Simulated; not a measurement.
# Tl2S6Ta2, a composed functional: a self-consistent calculation at fixed positions

Program: an electronic-structure code (development build), plane waves with its own PAW datasets. The cell is a slab in vacuum. It was generated, and needn't be a real material.

## Input

Lengths are in Å, energies in eV and positions fractional. Keys for the starting density, mixing and convergence are left out.

```yaml
crystal:
  lattice:
    - [3.551503, 0.0, 0.0]
    - [1.8105, 7.444344, 0.0]
    - [0.0, 0.0, 15.441972]
  atoms:
    - { symbol: Tl, position: [0.067748, 0.002463, 0.073013] }
    - { symbol: Tl, position: [0.017241, 0.008757, 0.346415] }
    - { symbol: S, position: [0.92506, 0.190591, 0.217704] }
    - { symbol: S, position: [0.092496, 0.811921, 0.494717] }
    - { symbol: S, position: [0.67728, 0.649403, 0.110595] }
    - { symbol: S, position: [0.318343, 0.356492, 0.39477] }
    - { symbol: Ta, position: [0.277132, 0.4938, 0.2153] }
    - { symbol: Ta, position: [0.663088, 0.508643, 0.464813] }
    - { symbol: S, position: [0.657976, 0.689764, 0.311202] }
    - { symbol: S, position: [0.371609, 0.359019, 0.047232] }
kpoints:
  mp_grid: { grid: [5, 3, 1], shift: [0.5, 0.0, 0.0] }
magnetization:
  spin_polarized: false
scf:
  occupations: { method: cold, width: 0.0751 }
  lower_state_search: "off"
hamiltonian:
  pseudopotentials: { kind: paw }
  xc: { exchange: rpw86, correlation: vwn5 }
basis:
  ecutwfc: 420
```

## Result

- Free energy: -49029.1446 eV per cell, -4902.9145 eV per atom (its zero depends on the PAW datasets)
- Energy extrapolated to zero smearing: -49029.1464 eV per cell
- Valence electrons: 88
- k-points at the start of the run: 8
- Spin: not polarised

Electrons near each atom are the smooth valence density's integral over a sphere (radii in Å: Tl 1.40, S 1.32, Ta 1.40). The spheres may overlap, only waves up to 11 Å⁻¹ are summed, and the values aren't ionic charges.

| Atom | Electrons |
|---|---|
| Tl 1 | 11.21 |
| Tl 2 | 11.32 |
| S 3 | 5.41 |
| S 4 | 5.13 |
| S 5 | 5.20 |
| S 6 | 5.64 |
| Ta 7 | 10.75 |
| Ta 8 | 11.06 |
| S 9 | 5.33 |
| S 10 | 5.05 |

Long-wave Fourier components of the smooth valence density, as its integral over the cell times exp(-iG·r), in electrons:

| h k l | d, Å | Re | Im |
|---|---|---|---|
| 0 0 1 | 15.442 | -6.72 | -51.2 |
| 0 0 2 | 7.721 | 6.31 | 0.57 |
| 0 1 0 | 7.444 | -7.42 | 0.37 |
| 0 1 1 | 6.706 | 6.08 | -1.84 |
| 0 1 -1 | 6.706 | 10.0 | -9.27 |
| 0 1 2 | 5.359 | 0.67 | 4.03 |
| 0 1 -2 | 5.359 | 0.24 | 1.96 |
| 0 0 3 | 5.147 | -2.49 | -17.3 |
| 0 1 3 | 4.234 | 17.4 | -9.57 |
| 0 1 -3 | 4.234 | 18.0 | 2.28 |
| 0 0 4 | 3.861 | 2.75 | -4.57 |
| 0 2 0 | 3.722 | 22.2 | -0.34 |
| 0 2 1 | 3.619 | -5.14 | -15.9 |
| 0 2 -1 | 3.619 | 2.87 | 10.6 |

This state isn't known to be the ground state.
